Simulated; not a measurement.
# Co2W2O8, r2SCAN with spin-orbit coupling: a self-consistent calculation at fixed positions

Program: an electronic-structure code (development build), plane waves with its own PAW datasets. The cell is a known structure type with other elements put in, at an estimated volume. It was generated, and needn't be a real material.

## Input

Lengths are in Å, energies in eV and positions fractional. Keys for the starting density, mixing and convergence are left out.

```yaml
crystal:
  lattice:
    - [4.545251, 0.0, 0.0]
    - [0.0, 5.500567, 0.0]
    - [-0.069331, 0.0, 4.785754]
  atoms:
    - { symbol: Co, position: [0.5, 0.6742, 0.25] }
    - { symbol: Co, position: [0.5, 0.3258, 0.75] }
    - { symbol: W, position: [0.0, 0.1819, 0.25] }
    - { symbol: W, position: [0.0, 0.8181, 0.75] }
    - { symbol: O, position: [0.216, 0.107, 0.937] }
    - { symbol: O, position: [0.784, 0.107, 0.563] }
    - { symbol: O, position: [0.784, 0.893, 0.063] }
    - { symbol: O, position: [0.216, 0.893, 0.437] }
    - { symbol: O, position: [0.256, 0.3766, 0.397] }
    - { symbol: O, position: [0.744, 0.3766, 0.103] }
    - { symbol: O, position: [0.744, 0.6234, 0.603] }
    - { symbol: O, position: [0.256, 0.6234, 0.897] }
kpoints:
  mp_grid: { grid: [4, 3, 4], shift: [0.5, 0.5, 0.0] }
magnetization:
  noncollinear: true
  spin_orbit: true
scf:
  occupations: { method: cold, width: 0.0111 }
hamiltonian:
  pseudopotentials: { kind: paw_fr }
  xc: r2scan
basis:
  ecutwfc: 500
```

## Result

- Free energy: -35554.2299 eV per cell, -2962.8525 eV per atom (its zero depends on the PAW datasets)
- Energy extrapolated to zero smearing: -35554.2298 eV per cell
- Valence electrons: 110
- k-points at the start of the run: 16
- Spin: spinor wavefunctions, with every site's spin moment under 0.01 μB

Electrons near each atom are the smooth valence density's integral over a sphere (radii in Å: Co 1.39, W 1.40, O 0.95). The spheres may overlap, only waves up to 11 Å⁻¹ are summed, and the values aren't ionic charges.

| Atom | Electrons |
|---|---|
| Co 1 | 16.81 |
| Co 2 | 16.81 |
| W 3 | 14.40 |
| W 4 | 14.40 |
| O 5 | 5.90 |
| O 6 | 5.90 |
| O 7 | 5.90 |
| O 8 | 5.90 |
| O 9 | 5.91 |
| O 10 | 5.91 |
| O 11 | 5.91 |
| O 12 | 5.91 |

Long-wave Fourier components of the smooth valence density, as its integral over the cell times exp(-iG·r), in electrons:

| h k l | d, Å | Re | Im |
|---|---|---|---|
| 0 1 0 | 5.501 | -3.20 | 0.00 |
| 1 0 0 | 4.545 | -5.38 | 0.00 |
| 0 1 1 | 3.611 | 4.95 | 0.00 |
| 0 1 -1 | 3.611 | -4.95 | 0.00 |
| 1 1 0 | 3.504 | 22.8 | 0.00 |
| 1 -1 0 | 3.504 | 22.8 | 0.00 |
| 1 1 -1 | 2.842 | 32.5 | 0.00 |
| 1 -1 -1 | 2.842 | -32.5 | 0.00 |
| 1 1 1 | 2.812 | -32.5 | 0.00 |
| 1 -1 1 | 2.812 | 32.5 | 0.00 |
| 0 2 0 | 2.750 | -18.3 | 0.00 |
| 0 0 2 | 2.393 | -18.1 | 0.00 |
| 0 2 1 | 2.385 | -11.3 | 0.00 |
| 0 2 -1 | 2.385 | 11.3 | 0.00 |

A later search on this cell and these settings reached a lower state, so the state above isn't the ground state.
